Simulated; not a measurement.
# I2Br4Rb2Pd, a composed functional: a self-consistent calculation at fixed positions

Program: an electronic-structure code (development build), plane waves with its own PAW datasets. The cell is a known structure type with other elements put in, at an estimated volume. It was generated, and needn't be a real material.

## Input

Lengths are in Å, energies in eV and positions fractional. Keys for the starting density, mixing and convergence are left out.

```yaml
crystal:
  lattice:
    - [-4.14370336, 4.14370336, 4.57325683]
    - [4.14370336, -4.14370336, 4.57325683]
    - [4.14370336, 4.14370336, -4.57325683]
  atoms:
    - { symbol: I, position: [0.34743, 0.34743, 0.0] }
    - { symbol: I, position: [0.65257, 0.65257, 0.0] }
    - { symbol: Br, position: [0.1997, 0.1997, 0.3994] }
    - { symbol: Br, position: [0.1997, 0.8003, 0.0] }
    - { symbol: Br, position: [0.8003, 0.8003, 0.6006] }
    - { symbol: Br, position: [0.8003, 0.1997, 0.0] }
    - { symbol: Rb, position: [0.75, 0.25, 0.5] }
    - { symbol: Rb, position: [0.25, 0.75, 0.5] }
    - { symbol: Pd, position: [0.0, 0.0, 0.0] }
kpoints:
  mp_grid: { grid: [3, 3, 3], shift: [0.5, 0.5, 0.5] }
magnetization:
  spin_polarized: false
scf:
  occupations: { method: fermi_dirac }
  lower_state_search: "off"
hamiltonian:
  pseudopotentials: { kind: paw }
  xc: { exchange: { b88: 0.71, rpw86: 0.29 }, correlation: lyp }
basis:
  ecutwfc: 420
```

## Result

- Free energy: -39861.2575 eV per cell, -4429.0286 eV per atom (its zero depends on the PAW datasets)
- Energy extrapolated to zero smearing: -39861.2539 eV per cell
- Valence electrons: 98
- k-points at the start of the run: 6
- Spin: not polarised

Electrons near each atom are the smooth valence density's integral over a sphere (radii in Å: I 1.40, Br 1.40, Rb 1.40, Pd 1.40). The spheres may overlap, only waves up to 11 Å⁻¹ are summed, and the values aren't ionic charges.

| Atom | Electrons |
|---|---|
| I 1 | 15.03 |
| I 2 | 15.03 |
| Br 3 | 6.17 |
| Br 4 | 6.17 |
| Br 5 | 6.17 |
| Br 6 | 6.17 |
| Rb 7 | 7.42 |
| Rb 8 | 7.42 |
| Pd 9 | 17.62 |

Long-wave Fourier components of the smooth valence density, as its integral over the cell times exp(-iG·r), in electrons:

| h k l | d, Å | Re | Im |
|---|---|---|---|
| 0 1 0 | 6.141 | 6.16 | 0.00 |
| 0 1 -1 | 6.141 | 6.16 | 0.00 |
| 1 0 0 | 6.141 | 6.16 | 0.00 |
| 1 0 -1 | 6.141 | 6.16 | 0.00 |
| 0 0 1 | 5.860 | 33.1 | 0.00 |
| 1 -1 0 | 5.860 | 33.1 | 0.00 |
| 1 1 -1 | 4.573 | 12.6 | 0.00 |
| 1 -1 1 | 4.144 | 36.1 | 0.00 |
| 1 -1 -1 | 4.144 | 36.1 | 0.00 |
| 0 2 -1 | 3.605 | 16.7 | 0.00 |
| 1 1 0 | 3.605 | 16.7 | 0.00 |
| 1 1 -2 | 3.605 | 16.7 | 0.00 |
| 2 0 -1 | 3.605 | 16.7 | 0.00 |
| 0 1 1 | 3.435 | -3.79 | 0.00 |

This state isn't known to be the ground state.
